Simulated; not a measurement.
# Si6Ir3Lu2, PBE: a self-consistent calculation at fixed positions

Program: an electronic-structure code (development build), plane waves with its own PAW datasets. The cell is a known structure type with other elements put in, then strained and with its atoms displaced. It was generated, and needn't be a real material.

## Input

Lengths are in Å, energies in eV and positions fractional. Keys for the starting density, mixing and convergence are left out.

```yaml
crystal:
  lattice:
    - [4.36414, 4.936487, -0.005619]
    - [4.374775, -4.945895, 0.016913]
    - [-0.00509, 0.008984, -3.942454]
  atoms:
    - { symbol: Si, position: [0.396015, 0.064831, 0.515994] }
    - { symbol: Si, position: [0.639738, 0.946065, 0.504041] }
    - { symbol: Si, position: [0.074152, 0.399738, 0.464915] }
    - { symbol: Si, position: [0.900521, 0.575726, 0.4653] }
    - { symbol: Ir, position: [2.4e-05, 0.000882, 0.556321] }
    - { symbol: Si, position: [0.397078, 0.378929, 0.530343] }
    - { symbol: Si, position: [0.620481, 0.612352, 0.44755] }
    - { symbol: Ir, position: [0.241566, 0.236604, 0.02972] }
    - { symbol: Ir, position: [0.757619, 0.786266, 0.997837] }
    - { symbol: Lu, position: [0.275414, 0.777024, 0.007654] }
    - { symbol: Lu, position: [0.732436, 0.328334, 0.937303] }
kpoints:
  mp_grid: { grid: [3, 3, 5], shift: [0.0, 0.5, 0.0] }
magnetization:
  spin_polarized: false
scf:
  occupations: { method: fermi_dirac }
  lower_state_search: "off"
hamiltonian:
  pseudopotentials: { kind: paw }
  xc: pbe
basis:
  ecutwfc: 420
```

## Result

- Free energy: -69080.7909 eV per cell, -6280.0719 eV per atom (its zero depends on the PAW datasets)
- Energy extrapolated to zero smearing: -69080.7093 eV per cell
- Valence electrons: 125
- k-points at the start of the run: 23
- Spin: not polarised

Electrons near each atom are the smooth valence density's integral over a sphere (radii in Å: Si 1.40, Ir 1.40, Lu 1.40). The spheres may overlap, only waves up to 11 Å⁻¹ are summed, and the values aren't ionic charges.

| Atom | Electrons |
|---|---|
| Si 1 | 4.50 |
| Si 2 | 4.60 |
| Si 3 | 4.55 |
| Si 4 | 4.80 |
| Ir 5 | 16.08 |
| Si 6 | 4.70 |
| Si 7 | 4.92 |
| Ir 8 | 16.33 |
| Ir 9 | 16.39 |
| Lu 10 | 22.85 |
| Lu 11 | 23.02 |

Long-wave Fourier components of the smooth valence density, as its integral over the cell times exp(-iG·r), in electrons:

| h k l | d, Å | Re | Im |
|---|---|---|---|
| 0 1 0 | 6.553 | 8.80 | 1.18 |
| 1 0 0 | 6.540 | 6.67 | 1.38 |
| 1 -1 0 | 4.941 | 3.13 | -10.5 |
| 1 1 0 | 4.369 | 17.9 | -12.7 |
| 0 0 1 | 3.942 | 39.0 | 7.89 |
| 0 1 -1 | 3.386 | -15.3 | 2.36 |
| 1 0 1 | 3.378 | -21.7 | 0.87 |
| 1 0 -1 | 3.375 | -2.69 | -4.14 |
| 0 1 1 | 3.371 | -4.48 | 4.63 |
| 0 2 0 | 3.277 | -32.6 | 24.0 |
| 2 0 0 | 3.270 | -43.3 | 1.76 |
| 1 -1 1 | 3.089 | -16.3 | -10.6 |
| 1 -2 0 | 3.085 | 25.8 | 10.3 |
| 2 -1 0 | 3.080 | 20.5 | 4.45 |

This state isn't known to be the ground state.
